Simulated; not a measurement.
# Ru2Ge2Yb, PBE: a self-consistent calculation at fixed positions

Program: an electronic-structure code (development build), plane waves with its own PAW datasets. The cell is a crystal's, with a point defect. It was generated, and needn't be a real material.

## Input

Lengths are in Å, energies in eV and positions fractional. Keys for the starting density, mixing and convergence are left out.

```yaml
crystal:
  lattice:
    - [-0.000389, 4.309514, 0.002388]
    - [4.311847, -0.000389, -0.002462]
    - [2.158589, 2.151789, -5.003021]
  atoms:
    - { symbol: Ru, position: [0.367962, 0.39432, 0.240515] }
    - { symbol: Ge, position: [0.612166, 0.615637, 0.757831] }
    - { symbol: Ge, position: [0.76767, 0.260811, 0.483147] }
    - { symbol: Ru, position: [0.244682, 0.749513, 0.501475] }
    - { symbol: Yb, position: [0.009702, 0.991089, 0.995681] }
kpoints:
  mp_grid: { grid: [5, 5, 4], shift: [0.0, 0.5, 0.5] }
magnetization:
  spin_polarized: false
scf:
  occupations: { method: fermi_dirac }
  lower_state_search: "off"
hamiltonian:
  pseudopotentials: { kind: paw }
  xc: pbe
basis:
  ecutwfc: 420
```

## Result

- Free energy: -34143.0890 eV per cell, -6828.6178 eV per atom (its zero depends on the PAW datasets)
- Energy extrapolated to zero smearing: -34142.9668 eV per cell
- Valence electrons: 84
- k-points at the start of the run: 50
- Spin: not polarised

Electrons near each atom are the smooth valence density's integral over a sphere (radii in Å: Ru 1.40, Ge 1.40, Yb 1.40). The spheres may overlap, only waves up to 11 Å⁻¹ are summed, and the values aren't ionic charges.

| Atom | Electrons |
|---|---|
| Ru 1 | 15.38 |
| Ge 2 | 13.35 |
| Ge 3 | 13.20 |
| Ru 4 | 15.26 |
| Yb 5 | 21.99 |

Long-wave Fourier components of the smooth valence density, as its integral over the cell times exp(-iG·r), in electrons:

| h k l | d, Å | Re | Im |
|---|---|---|---|
| 0 0 1 | 5.003 | -3.29 | -1.84 |
| 0 1 1 | 3.962 | 2.63 | 1.73 |
| 1 0 0 | 3.960 | 3.97 | -3.62 |
| 0 1 0 | 3.958 | 0.36 | 1.94 |
| 1 0 1 | 3.956 | 1.67 | -0.45 |
| 1 -1 0 | 3.048 | 16.3 | 0.03 |
| 1 1 1 | 3.048 | 16.5 | 1.53 |
| 0 1 2 | 2.640 | 28.6 | 0.69 |
| 1 0 -1 | 2.639 | 24.1 | -0.58 |
| 0 1 -1 | 2.637 | 27.2 | 0.81 |
| 1 0 2 | 2.636 | 25.4 | 0.78 |
| 1 -1 -1 | 2.605 | 31.6 | -3.68 |
| 1 1 2 | 2.603 | 32.1 | 1.70 |
| 1 1 0 | 2.603 | 33.8 | -1.80 |

This state isn't known to be the ground state.
